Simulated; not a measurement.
# O4H4Nb3Ti, RPBE: a self-consistent calculation at fixed positions

Program: an electronic-structure code (development build), plane waves with its own PAW datasets. The cell is a crystal's, with a point defect. It was generated, and needn't be a real material.

## Input

Lengths are in Å, energies in eV and positions fractional. Keys for the starting density, mixing and convergence are left out.

```yaml
crystal:
  lattice:
    - [4.788664, -0.041941, -0.008295]
    - [-0.042473, 4.976764, 0.016953]
    - [-0.897159, 0.024997, 5.068592]
  atoms:
    - { symbol: O, position: [0.090519, 0.351483, 0.367439] }
    - { symbol: O, position: [0.936457, 0.867991, 0.112132] }
    - { symbol: O, position: [0.971653, 0.665654, 0.646998] }
    - { symbol: O, position: [0.098411, 0.167237, 0.862685] }
    - { symbol: H, position: [0.496374, 0.739377, 0.452809] }
    - { symbol: H, position: [0.555657, 0.215156, 0.980752] }
    - { symbol: H, position: [0.556799, 0.169279, 0.526193] }
    - { symbol: H, position: [0.403217, 0.682002, 0.952263] }
    - { symbol: Nb, position: [0.30295, 0.020042, 0.261422] }
    - { symbol: Ti, position: [0.709934, 0.569667, 0.300451] }
    - { symbol: Nb, position: [0.696434, 0.945484, 0.78675] }
    - { symbol: Nb, position: [0.301828, 0.430132, 0.694634] }
kpoints:
  mp_grid: { grid: [4, 4, 4], shift: [0.5, 0.0, 0.5] }
magnetization:
  spin_polarized: false
scf:
  occupations: { method: cold, width: 0.0257 }
  lower_state_search: "off"
hamiltonian:
  pseudopotentials: { kind: paw }
  xc: rpbe
basis:
  ecutwfc: 420
```

## Result

- Free energy: -18523.2239 eV per cell, -1543.6020 eV per atom (its zero depends on the PAW datasets)
- Energy extrapolated to zero smearing: -18523.2238 eV per cell
- Valence electrons: 79
- k-points at the start of the run: 32
- Spin: not polarised

Electrons near each atom are the smooth valence density's integral over a sphere (radii in Å: O 0.95, H 0.66, Nb 1.40, Ti 1.40). The spheres may overlap, only waves up to 11 Å⁻¹ are summed, and the values aren't ionic charges.

| Atom | Electrons |
|---|---|
| O 1 | 5.82 |
| O 2 | 5.84 |
| O 3 | 5.74 |
| O 4 | 5.75 |
| H 5 | 0.81 |
| H 6 | 0.71 |
| H 7 | 0.80 |
| H 8 | 0.71 |
| Nb 9 | 11.64 |
| Ti 10 | 11.10 |
| Nb 11 | 11.71 |
| Nb 12 | 12.15 |

Long-wave Fourier components of the smooth valence density, as its integral over the cell times exp(-iG·r), in electrons:

| h k l | d, Å | Re | Im |
|---|---|---|---|
| 0 0 1 | 5.067 | -4.14 | 1.12 |
| 0 1 0 | 4.976 | 2.08 | 1.65 |
| 1 0 0 | 4.713 | 4.01 | -2.82 |
| 1 0 -1 | 3.801 | 1.20 | 2.65 |
| 0 1 1 | 3.562 | 15.3 | 0.28 |
| 0 1 -1 | 3.538 | 10.5 | 1.11 |
| 1 -1 0 | 3.449 | 14.5 | 0.27 |
| 1 1 0 | 3.395 | -16.4 | 0.88 |
| 1 0 1 | 3.183 | 2.29 | 2.87 |
| 1 -1 -1 | 3.047 | 22.9 | 0.62 |
| 1 1 -1 | 2.995 | 28.2 | 2.17 |
| 1 -1 1 | 2.689 | -12.7 | 1.54 |
| 1 1 1 | 2.674 | -13.8 | 0.37 |
| 0 0 2 | 2.534 | -18.9 | 4.29 |

This state isn't known to be the ground state.
